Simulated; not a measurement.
# Ho2Sn4, a composed functional: a self-consistent calculation at fixed positions

Program: an electronic-structure code (development build), plane waves with its own PAW datasets. The cell is a known structure type with other elements put in, at an estimated volume. It was generated, and needn't be a real material.

## Input

Lengths are in Å, energies in eV and positions fractional. Keys for the starting density, mixing and convergence are left out.

```yaml
crystal:
  lattice:
    - [-3.420525, 3.420525, 3.016884]
    - [3.420525, -3.420525, 3.016884]
    - [3.420525, 3.420525, -3.016884]
  atoms:
    - { symbol: Ho, position: [0.25, 0.25, 0.0] }
    - { symbol: Ho, position: [0.75, 0.75, 0.0] }
    - { symbol: Sn, position: [0.66, 0.16, 0.82] }
    - { symbol: Sn, position: [0.16, 0.34, 0.5] }
    - { symbol: Sn, position: [0.34, 0.84, 0.18] }
    - { symbol: Sn, position: [0.84, 0.66, 0.5] }
kpoints:
  mp_grid: { grid: [4, 4, 4], shift: [0.5, 0.5, 0.5] }
magnetization:
  spin_polarized: false
scf:
  occupations: { method: fermi_dirac }
  lower_state_search: standard
hamiltonian:
  pseudopotentials: { kind: paw }
  xc: { exchange: r2scan, correlation: pbe }
basis:
  ecutwfc: 500
```

## Result

- Free energy: -46805.0959 eV per cell, -7800.8493 eV per atom (its zero depends on the PAW datasets)
- Energy extrapolated to zero smearing: -46804.7744 eV per cell
- Valence electrons: 98
- k-points at the start of the run: 32 (the crystal's symmetry wasn't imposed)
- Spin: not polarised

Electrons near each atom are the smooth valence density's integral over a sphere (radii in Å: Ho 1.40, Sn 1.40). The spheres may overlap, only waves up to 11 Å⁻¹ are summed, and the values aren't ionic charges.

| Atom | Electrons |
|---|---|
| Ho 1 | 19.21 |
| Ho 2 | 19.21 |
| Sn 3 | 12.32 |
| Sn 4 | 12.32 |
| Sn 5 | 12.32 |
| Sn 6 | 12.32 |

Long-wave Fourier components of the smooth valence density, as its integral over the cell times exp(-iG·r), in electrons:

| h k l | d, Å | Re | Im |
|---|---|---|---|
| 1 -1 0 | 4.837 | 21.9 | 0.00 |
| 0 0 1 | 4.837 | 21.9 | 0.00 |
| 1 -1 -1 | 3.421 | 14.0 | 0.00 |
| 1 -1 1 | 3.421 | 13.9 | 0.00 |
| 1 1 -1 | 3.017 | 5.84 | 0.00 |
| 2 -1 -1 | 2.729 | -22.8 | 0.01 |
| 0 1 1 | 2.729 | 22.8 | -0.01 |
| 0 1 -2 | 2.729 | -22.8 | 0.01 |
| 1 0 1 | 2.729 | -22.8 | -0.01 |
| 1 0 -2 | 2.729 | 22.8 | 0.01 |
| 1 -2 0 | 2.729 | -22.8 | 0.01 |
| 1 -2 1 | 2.729 | 22.8 | 0.01 |
| 2 -1 0 | 2.729 | 22.8 | 0.01 |
| 0 2 -1 | 2.560 | -31.8 | 0.02 |

This state isn't known to be the ground state.
